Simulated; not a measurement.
# Ag4I4, a composed functional: a self-consistent calculation at fixed positions

Program: an electronic-structure code (development build), plane waves with its own PAW datasets. The cell is a known structure type with other elements put in, then strained and with its atoms displaced. It was generated, and needn't be a real material.

## Input

Lengths are in Å, energies in eV and positions fractional. Keys for the starting density, mixing and convergence are left out.

```yaml
crystal:
  lattice:
    - [4.153962, 5.916177, 0.114349]
    - [4.081773, -5.868073, -0.080227]
    - [-0.024726, -0.093952, -5.978809]
  atoms:
    - { symbol: Ag, position: [0.365936, 0.635263, 0.73337] }
    - { symbol: Ag, position: [0.635201, 0.379789, 0.260452] }
    - { symbol: I, position: [0.304638, 0.128895, 0.752334] }
    - { symbol: I, position: [0.694682, 0.871175, 0.253355] }
    - { symbol: I, position: [0.12559, 0.30932, 0.247347] }
    - { symbol: I, position: [0.862405, 0.687719, 0.755653] }
    - { symbol: Ag, position: [0.805766, 0.185601, 0.745265] }
    - { symbol: Ag, position: [0.18704, 0.815574, 0.266975] }
kpoints:
  mp_grid: { grid: [3, 3, 3], shift: [0.5, 0.5, 0.5] }
magnetization:
  spin_polarized: false
scf:
  occupations: { method: fermi_dirac }
  lower_state_search: "off"
hamiltonian:
  pseudopotentials: { kind: paw }
  xc: { exchange: { rpw86: 0.5, b88: 0.5 }, correlation: vwn5 }
basis:
  ecutwfc: 420
```

## Result

- Free energy: -61152.1239 eV per cell, -7644.0155 eV per atom (its zero depends on the PAW datasets)
- Energy extrapolated to zero smearing: -61152.1024 eV per cell
- Valence electrons: 144
- k-points at the start of the run: 14
- Spin: not polarised

Electrons near each atom are the smooth valence density's integral over a sphere (radii in Å: Ag 1.40, I 1.40). The spheres may overlap, only waves up to 11 Å⁻¹ are summed, and the values aren't ionic charges.

| Atom | Electrons |
|---|---|
| Ag 1 | 17.70 |
| Ag 2 | 17.70 |
| I 3 | 15.05 |
| I 4 | 15.05 |
| I 5 | 15.05 |
| I 6 | 15.05 |
| Ag 7 | 17.70 |
| Ag 8 | 17.70 |

Long-wave Fourier components of the smooth valence density, as its integral over the cell times exp(-iG·r), in electrons:

| h k l | d, Å | Re | Im |
|---|---|---|---|
| 1 0 0 | 6.787 | -0.10 | 1.12 |
| 0 1 0 | 6.712 | -0.69 | 0.97 |
| 0 0 1 | 5.976 | -4.49 | 0.03 |
| 1 -1 0 | 5.890 | -0.83 | -0.35 |
| 1 0 -1 | 4.542 | 1.73 | 2.67 |
| 0 1 1 | 4.490 | 1.52 | -0.93 |
| 0 1 -1 | 4.438 | -0.23 | -2.52 |
| 1 0 1 | 4.430 | 1.15 | -0.06 |
| 1 -1 -1 | 4.264 | 7.19 | 0.89 |
| 1 -1 1 | 4.129 | -3.46 | -1.55 |
| 1 1 0 | 4.117 | 13.2 | -2.13 |
| 2 -1 0 | 3.561 | -4.20 | 1.00 |
| 1 -2 0 | 3.528 | -5.46 | 0.80 |
| 1 1 -1 | 3.403 | -3.68 | 0.26 |

This state isn't known to be the ground state.
